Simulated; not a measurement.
# Si2Ca4Ir4, a composed functional: a self-consistent calculation at fixed positions

Program: an electronic-structure code (development build), plane waves with its own PAW datasets. The cell is strained, with displaced atoms. It was generated, and needn't be a real material.

## Input

Lengths are in Å, energies in eV and positions fractional. Keys for the starting density, mixing and convergence are left out.

```yaml
crystal:
  lattice:
    - [4.660381, 2.936781, 0.062522]
    - [4.583764, -2.809771, -0.009993]
    - [1.200163, -0.07243, -6.937531]
  atoms:
    - { symbol: Si, position: [0.578329, 0.458539, 0.759068] }
    - { symbol: Si, position: [0.490294, 0.517416, 0.225061] }
    - { symbol: Ca, position: [0.765921, 0.963822, 0.166057] }
    - { symbol: Ca, position: [0.026998, 0.260427, 0.34602] }
    - { symbol: Ca, position: [0.290175, 0.972417, 0.86265] }
    - { symbol: Ca, position: [0.984278, 0.736329, 0.646671] }
    - { symbol: Ir, position: [0.775588, 0.487414, 0.997205] }
    - { symbol: Ir, position: [0.530604, 0.205637, 0.492621] }
    - { symbol: Ir, position: [0.248995, 0.524725, 0.019795] }
    - { symbol: Ir, position: [0.458605, 0.759781, 0.475742] }
kpoints:
  mp_grid: { grid: [4, 4, 3], shift: [0.0, 0.5, 0.0] }
magnetization:
  spin_polarized: false
scf:
  occupations: { method: fermi_dirac }
  lower_state_search: "off"
hamiltonian:
  pseudopotentials: { kind: paw }
  xc: { exchange: { slater: 0.7, rpw86: 0.3 }, correlation: pbesol }
basis:
  ecutwfc: 420
```

## Result

- Free energy: -55231.6443 eV per cell, -5523.1644 eV per atom (its zero depends on the PAW datasets)
- Energy extrapolated to zero smearing: -55231.5712 eV per cell
- Valence electrons: 116
- k-points at the start of the run: 24
- Spin: not polarised

Electrons near each atom are the smooth valence density's integral over a sphere (radii in Å: Si 1.40, Ca 1.40, Ir 1.40). The spheres may overlap, only waves up to 11 Å⁻¹ are summed, and the values aren't ionic charges.

| Atom | Electrons |
|---|---|
| Si 1 | 4.20 |
| Si 2 | 5.32 |
| Ca 3 | 8.78 |
| Ca 4 | 8.75 |
| Ca 5 | 8.77 |
| Ca 6 | 8.68 |
| Ir 7 | 16.56 |
| Ir 8 | 16.21 |
| Ir 9 | 16.47 |
| Ir 10 | 16.28 |

Long-wave Fourier components of the smooth valence density, as its integral over the cell times exp(-iG·r), in electrons:

| h k l | d, Å | Re | Im |
|---|---|---|---|
| 0 0 1 | 6.943 | 0.60 | -5.82 |
| 1 0 0 | 4.928 | -15.4 | -0.40 |
| 0 1 0 | 4.793 | -13.6 | 4.25 |
| 1 1 0 | 4.557 | 2.41 | -0.50 |
| 0 1 1 | 4.160 | -30.2 | 2.35 |
| 1 0 1 | 4.154 | 24.0 | 0.75 |
| 1 1 1 | 4.136 | 1.92 | -1.89 |
| 1 0 -1 | 3.896 | 10.5 | -0.50 |
| 0 1 -1 | 3.759 | -11.9 | 1.55 |
| 1 1 -1 | 3.550 | -0.30 | -1.77 |
| 0 0 2 | 3.471 | 33.4 | 2.31 |
| 1 1 2 | 3.012 | 26.7 | -1.09 |
| 0 1 2 | 2.968 | -7.94 | 4.16 |
| 1 0 2 | 2.933 | -9.15 | -8.02 |

This state isn't known to be the ground state.
